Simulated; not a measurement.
# Os, revPBE0: a self-consistent calculation at fixed positions

Program: an electronic-structure code (development build), plane waves with its own PAW datasets. The system is an isolated atom, molecule or cluster in a periodic box.

## Input

Lengths are in Å, energies in eV and positions fractional. Keys for the starting density, mixing and convergence are left out.

```yaml
crystal:
  lattice:
    - [11.444024, 0.0, 0.0]
    - [0.0, 11.623375, 0.0]
    - [0.0, 0.0, 11.417147]
  atoms:
    - { symbol: Os, position: [0.5, 0.5, 0.5], spin: 4.0 }
kpoints:
  mp_grid: { grid: [1, 1, 1], shift: [0, 0, 0] }
magnetization:
  spin_polarized: true
scf:
  occupations: { method: gaussian, width: 0.0384 }
hamiltonian:
  pseudopotentials: { kind: paw }
  xc: revpbe0
basis:
  ecutwfc: 420
```

## Result

- Free energy: -11383.2389 eV per cell, -11383.2389 eV per atom (its zero depends on the PAW datasets)
- Valence electrons: 16
- k-points at the start of the run: 1
- Spin: collinear
- Total spin moment of the cell: about 4.0 μB

Electrons near each atom are the smooth valence density's integral over a sphere (radii in Å: Os 1.40). The spheres may overlap, only waves up to 11 Å⁻¹ are summed, and the values aren't ionic charges. The spin moments are the program's own, from other spheres that don't overlap.

| Atom | Electrons | Spin moment, μB |
|---|---|---|
| Os 1 | 14.03 | 4.00 |

Long-wave Fourier components of the smooth valence density, as its integral over the cell times exp(-iG·r), in electrons:

| h k l | d, Å | Re | Im |
|---|---|---|---|
| 0 1 0 | 11.623 | -15.3 | 0.00 |
| 1 0 0 | 11.444 | -15.2 | 0.00 |
| 0 0 1 | 11.417 | -15.2 | 0.00 |
| 1 1 0 | 8.155 | 14.6 | 0.00 |
| 1 -1 0 | 8.155 | 14.6 | 0.00 |
| 0 1 1 | 8.145 | 14.6 | 0.00 |
| 0 1 -1 | 8.145 | 14.6 | 0.00 |
| 1 0 1 | 8.083 | 14.5 | 0.00 |
| 1 0 -1 | 8.083 | 14.5 | 0.00 |
| 1 1 1 | 6.636 | -13.9 | 0.00 |
| 1 1 -1 | 6.636 | -13.9 | 0.00 |
| 1 -1 1 | 6.636 | -13.9 | 0.00 |
| 1 -1 -1 | 6.636 | -13.9 | 0.00 |
| 0 2 0 | 5.812 | 13.6 | 0.00 |

This state isn't known to be the ground state.
